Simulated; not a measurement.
# LaH2, HSE06: a self-consistent calculation at fixed positions

Program: an electronic-structure code (development build), plane waves with its own PAW datasets. The cell is a known structure type with other elements put in, at an estimated volume. It was generated, and needn't be a real material.

## Input

Lengths are in Å, energies in eV and positions fractional. Keys for the starting density, mixing and convergence are left out.

```yaml
crystal:
  lattice:
    - [1.990158, 3.447055, 0.0]
    - [-1.990158, 3.447055, 0.0]
    - [0.0, 0.0, 3.498465]
  atoms:
    - { symbol: La, position: [0.0, 0.0, 0.0] }
    - { symbol: H, position: [0.3333, 0.3334, 0.5] }
    - { symbol: H, position: [0.6666, 0.6667, 0.5] }
kpoints:
  mp_grid: { grid: [3, 3, 3], shift: [0, 0, 0] }
magnetization:
  spin_polarized: false
scf:
  occupations: { method: methfessel_paxton, width: 0.0133 }
hamiltonian:
  pseudopotentials: { kind: paw }
  xc: hse06
basis:
  ecutwfc: 420
```

## Result

The hybrid ran on the mesh above. Its free energy and density were then corrected to a 5×5×5 mesh, by adding the change that a PBE run showed between the two meshes.

- Free energy: -6286.7067 eV per cell, -2095.5689 eV per atom (its zero depends on the PAW datasets)
- Valence electrons: 13
- k-points at the start of the run: 8
- Spin: not polarised

Electrons near each atom are the smooth valence density's integral over a sphere (radii in Å: La 1.40, H 0.66). The spheres may overlap, only waves up to 11 Å⁻¹ are summed, and the values aren't ionic charges.

| Atom | Electrons |
|---|---|
| La 1 | 8.08 |
| H 2 | 0.58 |
| H 3 | 0.58 |

Long-wave Fourier components of the smooth valence density, as its integral over the cell times exp(-iG·r), in electrons:

| h k l | d, Å | Re | Im |
|---|---|---|---|
| 0 0 1 | 3.498 | 3.28 | 0.00 |
| 1 1 0 | 3.447 | 4.11 | 0.00 |
| 1 0 0 | 3.447 | 4.04 | 0.00 |
| 0 1 0 | 3.447 | 4.04 | 0.00 |
| 1 1 1 | 2.455 | 3.22 | 0.00 |
| 1 1 -1 | 2.455 | 3.22 | 0.00 |
| 0 1 1 | 2.455 | 3.17 | 0.00 |
| 0 1 -1 | 2.455 | 3.17 | 0.00 |
| 1 0 1 | 2.455 | 3.17 | 0.00 |
| 1 0 -1 | 2.455 | 3.17 | 0.00 |
| 2 1 0 | 1.990 | 2.33 | 0.00 |
| 1 2 0 | 1.990 | 2.33 | 0.00 |
| 1 -1 0 | 1.990 | 2.36 | 0.00 |
| 0 0 2 | 1.749 | 1.42 | 0.00 |

A later search on this cell and these settings reached a state 1.8 meV per atom lower, so the state above isn't the ground state.
